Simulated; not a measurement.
# K2Zn2As2, PBE: a self-consistent calculation at fixed positions

Program: an electronic-structure code (development build), plane waves with its own PAW datasets. The cell is strained, with displaced atoms. It was generated, and needn't be a real material.

## Input

Lengths are in Å, energies in eV and positions fractional. Keys for the starting density, mixing and convergence are left out.

```yaml
crystal:
  lattice:
    - [4.235055, -0.073762, -0.033875]
    - [-2.181407, 3.734535, 0.040267]
    - [-0.081956, 0.065175, 10.629247]
  atoms:
    - { symbol: K, position: [0.972626, 0.008792, 0.997258] }
    - { symbol: K, position: [0.972639, 0.989593, 0.492394] }
    - { symbol: Zn, position: [0.317051, 0.675663, 0.741794] }
    - { symbol: Zn, position: [0.661815, 0.347136, 0.2474] }
    - { symbol: As, position: [0.290622, 0.667561, 0.25093] }
    - { symbol: As, position: [0.66955, 0.361379, 0.746431] }
kpoints:
  mp_grid: { grid: [5, 5, 2], shift: [0.5, 0.0, 0.0] }
magnetization:
  spin_polarized: false
scf:
  occupations: { method: fermi_dirac }
  lower_state_search: "off"
hamiltonian:
  pseudopotentials: { kind: paw }
  xc: pbe
basis:
  ecutwfc: 420
```

## Result

- Free energy: -19428.6393 eV per cell, -3238.1065 eV per atom (its zero depends on the PAW datasets)
- Energy extrapolated to zero smearing: -19428.6388 eV per cell
- Valence electrons: 72
- k-points at the start of the run: 26
- Spin: not polarised

Electrons near each atom are the smooth valence density's integral over a sphere (radii in Å: K 1.40, Zn 1.40, As 1.40). The spheres may overlap, only waves up to 11 Å⁻¹ are summed, and the values aren't ionic charges.

| Atom | Electrons |
|---|---|
| K 1 | 7.84 |
| K 2 | 7.84 |
| Zn 3 | 11.32 |
| Zn 4 | 11.35 |
| As 5 | 14.16 |
| As 6 | 14.12 |

Long-wave Fourier components of the smooth valence density, as the integral over the cell of the density times exp(-iG·r), in electrons:

| h k l | d, Å | Re | Im |
|---|---|---|---|
| 0 0 1 | 10.628 | -0.81 | -0.27 |
| 0 0 2 | 5.314 | -33.0 | -0.94 |
| 1 -1 0 | 3.729 | -10.2 | -2.07 |
| 0 1 0 | 3.696 | -10.7 | 1.94 |
| 1 0 0 | 3.620 | -5.37 | 0.38 |
| 0 0 3 | 3.543 | 1.94 | -0.40 |
| 1 -1 -1 | 3.541 | -2.57 | -1.32 |
| 0 1 1 | 3.504 | 2.99 | -1.80 |
| 1 -1 1 | 3.497 | 3.04 | 2.04 |
| 0 1 -1 | 3.478 | -2.31 | -0.39 |
| 1 0 -1 | 3.434 | 4.65 | 2.06 |
| 1 0 1 | 3.419 | -4.12 | -1.26 |
| 1 -1 -2 | 3.081 | 30.1 | 3.96 |
| 0 1 2 | 3.051 | 30.5 | -0.16 |

This state isn't known to be the ground state.
